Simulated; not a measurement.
# OGaBa, PBE: a self-consistent calculation at fixed positions

Program: an electronic-structure code (development build), plane waves with its own PAW datasets. The system is an isolated atom, molecule or cluster in a periodic box.

## Input

Lengths are in Å, energies in eV and positions fractional. Keys for the starting density, mixing and convergence are left out.

```yaml
crystal:
  lattice:
    - [11.839239, 0.0, 0.0]
    - [0.0, 10.588948, 0.0]
    - [0.0, 0.0, 8.876798]
  atoms:
    - { symbol: O, position: [0.504507592, 0.412124968, 0.467154616], spin: 0.6667 }
    - { symbol: Ga, position: [0.362571332, 0.419011717, 0.532845384], spin: 0.6667 }
    - { symbol: Ba, position: [0.637428668, 0.587875032, 0.47268035], spin: 0.6667 }
kpoints:
  mp_grid: { grid: [1, 1, 1], shift: [0.0, 0.0, 0.0] }
magnetization:
  spin_polarized: true
scf:
  occupations: { method: gaussian, width: 0.0277 }
hamiltonian:
  pseudopotentials: { kind: paw }
  xc: pbe
basis:
  ecutwfc: 420
total_charge: 1
```

## Result

- Free energy: -10296.5281 eV per cell, -3432.1760 eV per atom (its zero depends on the PAW datasets)
- Energy extrapolated to zero smearing: -10296.5281 eV per cell
- Valence electrons: 28
- k-points at the start of the run: 1
- Spin: collinear, with every site's spin moment under 0.01 μB

Electrons near each atom are the smooth valence density's integral over a sphere (radii in Å: O 0.95, Ga 1.40, Ba 1.40). The spheres may overlap, only waves up to 11 Å⁻¹ are summed, and the values aren't ionic charges.

| Atom | Electrons |
|---|---|
| O 1 | 5.61 |
| Ga 2 | 12.15 |
| Ba 3 | 7.31 |

Long-wave Fourier components of the smooth valence density, as its integral over the cell times exp(-iG·r), in electrons:

| h k l | d, Å | Re | Im |
|---|---|---|---|
| 1 0 0 | 11.839 | -19.7 | -3.13 |
| 0 1 0 | 10.589 | -23.1 | -5.17 |
| 0 0 1 | 8.877 | -25.7 | -0.08 |
| 1 1 0 | 7.893 | 9.01 | 7.50 |
| 1 -1 0 | 7.893 | 23.6 | -1.48 |
| 1 0 1 | 7.102 | 21.1 | 3.65 |
| 1 0 -1 | 7.102 | 15.3 | 2.61 |
| 0 1 1 | 6.803 | 22.4 | 4.94 |
| 0 1 -1 | 6.803 | 20.1 | 5.00 |
| 2 0 0 | 5.920 | 3.06 | 4.06 |
| 1 1 1 | 5.898 | -11.2 | -8.09 |
| 1 1 -1 | 5.898 | -5.47 | -6.46 |
| 1 -1 1 | 5.898 | -23.7 | 1.38 |
| 1 -1 -1 | 5.898 | -19.9 | 1.22 |

This state isn't known to be the ground state.
